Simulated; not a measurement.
# ReF, PBEsol with spin-orbit coupling: a self-consistent calculation at fixed positions

Program: an electronic-structure code (development build), plane waves with its own PAW datasets. The cell is a known structure type with other elements put in, at an estimated volume. It was generated, and needn't be a real material.

## Input

Lengths are in Å, energies in eV and positions fractional. Keys for the starting density, mixing and convergence are left out.

```yaml
crystal:
  lattice:
    - [0.0, 2.10421958, 2.10421958]
    - [2.10421958, 0.0, 2.10421958]
    - [2.10421958, 2.10421958, 0.0]
  atoms:
    - { symbol: Re, position: [0.0, 0.0, 0.0], spin: 2, spin_axis: [0.70711, 0.70711, 0.0] }
    - { symbol: F, position: [0.5, 0.5, 0.5] }
kpoints:
  mp_grid: { grid: [7, 7, 7], shift: [0.0, 0.0, 0.0] }
magnetization:
  noncollinear: true
  spin_orbit: true
scf:
  occupations: { method: fermi_dirac }
hamiltonian:
  pseudopotentials: { kind: paw_fr }
  xc: pbesol
basis:
  ecutwfc: 420
```

## Result

- Free energy: -11556.4361 eV per cell, -5778.2180 eV per atom (its zero depends on the PAW datasets)
- Energy extrapolated to zero smearing: -11556.3925 eV per cell
- Valence electrons: 22
- k-points at the start of the run: 64
- Spin: spinor wavefunctions, with every site's spin moment under 0.01 μB

Electrons near each atom are the smooth valence density's integral over a sphere (radii in Å: Re 1.40, F 0.96). The spheres may overlap, only waves up to 11 Å⁻¹ are summed, and the values aren't ionic charges.

| Atom | Electrons |
|---|---|
| Re 1 | 14.19 |
| F 2 | 6.98 |

Long-wave Fourier components of the smooth valence density, as its integral over the cell times exp(-iG·r), in electrons:

| h k l | d, Å | Re | Im |
|---|---|---|---|
| 0 0 1 | 2.430 | 1.76 | 0.00 |
| 0 1 0 | 2.430 | 1.76 | 0.00 |
| 1 0 0 | 2.430 | 1.76 | 0.00 |
| 1 1 1 | 2.430 | 1.76 | 0.00 |
| 0 1 1 | 2.104 | 9.07 | 0.00 |
| 1 0 1 | 2.104 | 9.07 | 0.00 |
| 1 1 0 | 2.104 | 9.07 | 0.00 |
| 0 1 -1 | 1.488 | 4.95 | 0.00 |
| 1 0 -1 | 1.488 | 4.95 | 0.00 |
| 1 1 2 | 1.488 | 4.95 | 0.00 |
| 1 2 1 | 1.488 | 4.95 | 0.00 |
| 1 -1 0 | 1.488 | 4.95 | 0.00 |
| 2 1 1 | 1.488 | 4.95 | 0.00 |
| 0 1 2 | 1.269 | -0.79 | 0.00 |

This state isn't known to be the ground state.
